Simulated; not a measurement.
# Na4O8Ir4, a composed functional: a self-consistent calculation at fixed positions

Program: an electronic-structure code (development build), plane waves with its own PAW datasets. The cell is a known structure type with other elements put in, then strained and with its atoms displaced. It was generated, and needn't be a real material.

## Input

Lengths are in Å, energies in eV and positions fractional. Keys for the starting density, mixing and convergence are left out.

```yaml
crystal:
  lattice:
    - [5.407422, 0.011376, -0.060528]
    - [0.01491, 7.038178, -0.03748]
    - [-0.058326, -0.027556, 5.205957]
  atoms:
    - { symbol: Na, position: [0.592051, 0.878755, 0.998757] }
    - { symbol: Na, position: [0.429338, 0.121864, 0.517892] }
    - { symbol: Na, position: [0.9123, 0.354825, 0.499337] }
    - { symbol: Na, position: [0.038748, 0.621973, 0.023171] }
    - { symbol: O, position: [0.387829, 0.181423, 0.088095] }
    - { symbol: O, position: [0.611474, 0.840591, 0.576169] }
    - { symbol: O, position: [0.155532, 0.656892, 0.561853] }
    - { symbol: O, position: [0.876208, 0.33732, 0.046289] }
    - { symbol: O, position: [0.945039, 0.883444, 0.121876] }
    - { symbol: O, position: [0.043244, 0.078677, 0.640974] }
    - { symbol: O, position: [0.515049, 0.402751, 0.657877] }
    - { symbol: O, position: [0.457311, 0.595554, 0.184315] }
    - { symbol: Ir, position: [0.095444, 0.102635, 0.008856] }
    - { symbol: Ir, position: [0.951895, 0.878355, 0.541429] }
    - { symbol: Ir, position: [0.45619, 0.629686, 0.488603] }
    - { symbol: Ir, position: [0.587771, 0.384249, 0.989609] }
kpoints:
  mp_grid: { grid: [4, 3, 4], shift: [0.5, 0.5, 0.0] }
magnetization:
  spin_polarized: false
scf:
  occupations: { method: fermi_dirac, width: 0.0599 }
  lower_state_search: "off"
hamiltonian:
  pseudopotentials: { kind: paw }
  xc: { exchange: r2scan, correlation: pbesol }
basis:
  ecutwfc: 500
```

## Result

- Free energy: -58345.8875 eV per cell, -3646.6180 eV per atom (its zero depends on the PAW datasets)
- Energy extrapolated to zero smearing: -58345.8456 eV per cell
- Valence electrons: 152
- k-points at the start of the run: 24
- Spin: not polarised

Electrons near each atom are the smooth valence density's integral over a sphere (radii in Å: Na 1.40, O 0.95, Ir 1.40). The spheres may overlap, only waves up to 11 Å⁻¹ are summed, and the values aren't ionic charges.

| Atom | Electrons |
|---|---|
| Na 1 | 8.69 |
| Na 2 | 8.61 |
| Na 3 | 8.44 |
| Na 4 | 8.71 |
| O 5 | 6.03 |
| O 6 | 6.00 |
| O 7 | 6.05 |
| O 8 | 6.12 |
| O 9 | 5.83 |
| O 10 | 6.25 |
| O 11 | 6.02 |
| O 12 | 6.20 |
| Ir 13 | 17.11 |
| Ir 14 | 17.57 |
| Ir 15 | 18.50 |
| Ir 16 | 17.87 |

Long-wave Fourier components of the smooth valence density, as its integral over the cell times exp(-iG·r), in electrons:

| h k l | d, Å | Re | Im |
|---|---|---|---|
| 0 1 0 | 7.038 | 1.65 | 2.15 |
| 1 0 0 | 5.406 | -1.35 | 1.73 |
| 0 0 1 | 5.205 | 0.34 | 2.64 |
| 1 1 0 | 4.296 | 23.5 | -2.93 |
| 1 -1 0 | 4.279 | 25.0 | -5.95 |
| 0 1 -1 | 4.206 | -2.08 | -25.5 |
| 0 1 1 | 4.164 | 1.68 | -17.0 |
| 1 0 -1 | 3.792 | 5.45 | 2.12 |
| 1 0 1 | 3.708 | 1.70 | 5.31 |
| 0 2 0 | 3.519 | 0.63 | 1.70 |
| 1 1 -1 | 3.353 | -2.49 | -6.95 |
| 1 -1 -1 | 3.324 | -1.54 | -15.4 |
| 1 -1 1 | 3.287 | 3.54 | -10.8 |
| 1 1 1 | 3.274 | -6.79 | -3.18 |

This state isn't known to be the ground state.
